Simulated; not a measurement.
# O6V4, PBE0: a self-consistent calculation at fixed positions

Program: an electronic-structure code (development build), plane waves with its own PAW datasets. The cell matches entry 1539770 of the Crystallography Open Database, at 1.000 times its volume per atom.

## Input

Lengths are in Å, energies in eV and positions fractional. Keys for the starting density, mixing and convergence are left out.

```yaml
crystal:
  lattice:
    - [4.3, 2.501, 0.0]
    - [4.3, -2.501, 0.0]
    - [5.57146, 0.0, -4.64691]
  atoms:
    - { symbol: O, position: [0.193, 0.503, 0.245] }
    - { symbol: O, position: [0.497, 0.807, 0.255] }
    - { symbol: O, position: [0.807, 0.497, 0.755] }
    - { symbol: O, position: [0.503, 0.193, 0.745] }
    - { symbol: O, position: [0.191, 0.809, 0.75] }
    - { symbol: O, position: [0.809, 0.191, 0.25] }
    - { symbol: V, position: [0.7717, 0.7701, 0.9553] }
    - { symbol: V, position: [0.2299, 0.2283, 0.5447] }
    - { symbol: V, position: [0.2283, 0.2299, 0.0447] }
    - { symbol: V, position: [0.7701, 0.7717, 0.4553] }
kpoints:
  mp_grid: { grid: [3, 3, 2], shift: [0, 0, 0] }
magnetization:
  spin_polarized: false
scf:
  occupations: { method: fermi_dirac }
hamiltonian:
  pseudopotentials: { kind: paw }
  xc: pbe0
basis:
  ecutwfc: 420
```

## Result

The hybrid ran on the mesh above. Its free energy and density were then corrected to a 5×5×4 mesh, by adding the change that a PBE run showed between the two meshes.

- Free energy: -15046.0909 eV per cell, -1504.6091 eV per atom (its zero depends on the PAW datasets)
- Valence electrons: 88
- k-points at the start of the run: 8
- Spin: not polarised

Electrons near each atom are the smooth valence density's integral over a sphere (radii in Å: O 0.95, V 1.40). The spheres may overlap, only waves up to 11 Å⁻¹ are summed, and the values aren't ionic charges.

| Atom | Electrons |
|---|---|
| O 1 | 5.78 |
| O 2 | 5.78 |
| O 3 | 5.78 |
| O 4 | 5.78 |
| O 5 | 6.26 |
| O 6 | 6.26 |
| V 7 | 14.29 |
| V 8 | 14.29 |
| V 9 | 14.29 |
| V 10 | 14.29 |

Long-wave Fourier components of the smooth valence density, as its integral over the cell times exp(-iG·r), in electrons:

| h k l | d, Å | Re | Im |
|---|---|---|---|
| 1 0 1 | 4.109 | 0.11 | 0.00 |
| 0 1 1 | 4.109 | -0.11 | 0.00 |
| 1 0 0 | 3.703 | 2.14 | 0.00 |
| 0 1 0 | 3.703 | 2.14 | 0.00 |
| 1 1 2 | 3.603 | -37.5 | 0.00 |
| 1 1 0 | 2.754 | -27.2 | 0.00 |
| 0 1 2 | 2.690 | -10.9 | 0.00 |
| 1 0 2 | 2.690 | -10.9 | 0.00 |
| 1 -1 0 | 2.501 | 17.0 | 0.00 |
| 1 2 2 | 2.486 | -6.88 | 0.00 |
| 2 1 2 | 2.486 | -6.88 | 0.00 |
| 0 1 -1 | 2.362 | -0.59 | 0.00 |
| 1 0 -1 | 2.362 | 0.59 | 0.00 |
| 0 0 2 | 2.324 | 0.89 | 0.00 |

This state isn't known to be the ground state.
